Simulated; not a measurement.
# Rb2MnCl4, r2SCAN with spin-orbit coupling: a self-consistent calculation at fixed positions

Program: an electronic-structure code (development build), plane waves with its own PAW datasets. The cell is a known structure type with other elements put in, at an estimated volume. It was generated, and needn't be a real material.

## Input

Lengths are in Å, energies in eV and positions fractional. Keys for the starting density, mixing and convergence are left out.

```yaml
crystal:
  lattice:
    - [0.0, 5.145596, 0.0]
    - [5.145596, 0.0, 0.0]
    - [2.572798, 2.572798, -7.890013]
  atoms:
    - { symbol: Rb, position: [0.362, 0.362, 0.276] }
    - { symbol: Rb, position: [0.638, 0.638, 0.724] }
    - { symbol: Mn, position: [0.0, 0.0, 0.0], spin: 4.5, spin_axis: [0.0, 1.0, 0.0] }
    - { symbol: Cl, position: [0.6544, 0.1544, 0.6912] }
    - { symbol: Cl, position: [0.1544, 0.6544, 0.6912] }
    - { symbol: Cl, position: [0.3456, 0.8456, 0.3088] }
    - { symbol: Cl, position: [0.8456, 0.3456, 0.3088] }
kpoints:
  mp_grid: { grid: [4, 4, 3], shift: [0.0, 0.0, 0.5] }
magnetization:
  noncollinear: true
  spin_orbit: true
scf:
  occupations: { method: fermi_dirac }
hamiltonian:
  pseudopotentials: { kind: paw_fr }
  xc: r2scan
basis:
  ecutwfc: 500
```

## Result

- Free energy: -14786.1697 eV per cell, -2112.3100 eV per atom (its zero depends on the PAW datasets)
- Energy extrapolated to zero smearing: -14786.1037 eV per cell
- Valence electrons: 61
- k-points at the start of the run: 26
- Spin: spinor wavefunctions
- Total spin moment of the cell: about (0.0, 5.4, 0.0) μB

Electrons near each atom are the smooth valence density's integral over a sphere (radii in Å: Rb 1.40, Mn 1.40, Cl 1.28). The spheres may overlap, only waves up to 11 Å⁻¹ are summed, and the values aren't ionic charges. The spin moments are the program's own, under a smooth weight round each atom that overlaps its neighbours', so an atom can show some of a neighbour's spin and they needn't add up to the total.

| Atom | Electrons | Spin moment (x, y, z), μB |
|---|---|---|
| Rb 1 | 7.74 | 0.00, 0.00, 0.00 |
| Rb 2 | 7.74 | 0.00, 0.00, 0.00 |
| Mn 3 | 13.26 | 0.00, 4.54, 0.00 |
| Cl 4 | 6.26 | 0.00, 0.00, 0.00 |
| Cl 5 | 6.26 | 0.00, 0.00, 0.00 |
| Cl 6 | 6.26 | 0.00, 0.00, 0.00 |
| Cl 7 | 6.26 | 0.00, 0.00, 0.00 |

Long-wave Fourier components of the smooth valence density, as its integral over the cell times exp(-iG·r), in electrons:

| h k l | d, Å | Re | Im |
|---|---|---|---|
| 0 0 1 | 7.890 | 1.78 | 0.00 |
| 0 1 0 | 4.892 | 4.07 | 0.00 |
| 0 1 1 | 4.892 | 4.07 | 0.00 |
| 1 0 0 | 4.892 | 4.07 | 0.00 |
| 1 0 1 | 4.892 | 4.07 | 0.00 |
| 0 0 2 | 3.945 | -13.7 | 0.00 |
| 0 1 2 | 3.678 | 20.2 | 0.00 |
| 0 1 -1 | 3.678 | 20.2 | 0.00 |
| 1 0 2 | 3.678 | 20.2 | 0.00 |
| 1 0 -1 | 3.678 | 20.2 | 0.00 |
| 1 1 1 | 3.639 | 3.63 | 0.00 |
| 1 -1 0 | 3.639 | 3.63 | 0.00 |
| 1 1 0 | 3.304 | 14.9 | 0.00 |
| 1 1 2 | 3.304 | 14.9 | 0.00 |

This state isn't known to be the ground state.
